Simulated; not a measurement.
# Mn2In3Se8, r2SCAN +U: a self-consistent calculation at fixed positions

Program: an electronic-structure code (development build), plane waves with its own PAW datasets. The cell is a crystal's, with a point defect. It was generated, and needn't be a real material.

## Input

Lengths are in Å, energies in eV and positions fractional. Keys for the starting density, mixing and convergence are left out.

```yaml
crystal:
  lattice:
    - [-0.091818, 5.356936, 5.192564]
    - [5.421166, -0.148532, 5.249278]
    - [5.598878, 5.591361, -0.326244]
  atoms:
    - { symbol: Mn, position: [0.946905, 0.039759, 0.058655] }
    - { symbol: Mn, position: [0.278513, 0.185042, 0.289573] }
    - { symbol: In, position: [0.133786, 0.593815, 0.603578] }
    - { symbol: In, position: [0.680238, 0.57963, 0.118229] }
    - { symbol: In, position: [0.610913, 0.150282, 0.612622] }
    - { symbol: Se, position: [0.332227, 0.389953, 0.410497] }
    - { symbol: Se, position: [0.411768, 0.856814, 0.854682] }
    - { symbol: Se, position: [0.358812, 0.40189, 0.86106] }
    - { symbol: Se, position: [0.826606, 0.420013, 0.84086] }
    - { symbol: Se, position: [0.855323, 0.396437, 0.356532] }
    - { symbol: Se, position: [0.868014, 0.85291, 0.909273] }
    - { symbol: Se, position: [0.392854, 0.849207, 0.402725] }
    - { symbol: Se, position: [0.881806, 0.894063, 0.361003] }
kpoints:
  mp_grid: { grid: [3, 3, 3], shift: [0.0, 0.0, 0.0] }
magnetization:
  spin_polarized: false
scf:
  occupations: { method: fermi_dirac }
  lower_state_search: "off"
hamiltonian:
  pseudopotentials: { kind: paw }
  xc: r2scan
  hubbard:
    projectors: all-electron-ortho-atomic
    sites: [{ species: Mn, l: d, u_eff: 2.67 }]
total_charge: 1
basis:
  ecutwfc: 500
```

## Result

- Free energy: -68468.7362 eV per cell, -5266.8259 eV per atom (its zero depends on the PAW datasets)
- Energy extrapolated to zero smearing: -68468.6078 eV per cell
- Valence electrons: 196
- k-points at the start of the run: 14
- Spin: not polarised

Electrons near each atom are the smooth valence density's integral over a sphere (radii in Å: Mn 1.40, In 1.40, Se 1.40). The spheres may overlap, only waves up to 11 Å⁻¹ are summed, and the values aren't ionic charges.

| Atom | Electrons |
|---|---|
| Mn 1 | 14.45 |
| Mn 2 | 14.27 |
| In 3 | 11.64 |
| In 4 | 11.58 |
| In 5 | 11.34 |
| Se 6 | 15.39 |
| Se 7 | 14.77 |
| Se 8 | 14.81 |
| Se 9 | 15.01 |
| Se 10 | 15.13 |
| Se 11 | 14.97 |
| Se 12 | 15.10 |
| Se 13 | 15.27 |

Eigenvalues of the Hubbard occupation matrices (for one spin):

- Mn 1 3d: 0.12 0.34 0.49 0.89 0.98
- Mn 2 3d: 0.17 0.27 0.43 0.96 0.98

Long-wave Fourier components of the smooth valence density, as its integral over the cell times exp(-iG·r), in electrons:

| h k l | d, Å | Re | Im |
|---|---|---|---|
| 0 0 1 | 6.630 | -4.07 | -7.41 |
| 0 1 0 | 6.351 | -3.66 | -2.96 |
| 1 0 0 | 6.262 | 0.66 | 4.28 |
| 1 1 1 | 6.119 | -6.54 | -13.6 |
| 0 1 1 | 5.551 | -1.68 | -0.04 |
| 1 0 1 | 5.538 | 9.27 | 13.2 |
| 1 1 0 | 5.370 | -3.66 | 7.86 |
| 0 1 -1 | 3.996 | 14.1 | 19.7 |
| 1 0 -1 | 3.956 | 11.5 | 30.8 |
| 1 1 2 | 3.946 | 27.6 | 5.04 |
| 1 -1 0 | 3.895 | 11.6 | -0.39 |
| 1 2 1 | 3.769 | 27.9 | 3.82 |
| 2 1 1 | 3.728 | 29.7 | -5.42 |
| 1 0 2 | 3.426 | 16.9 | -2.59 |

This state isn't known to be the ground state.
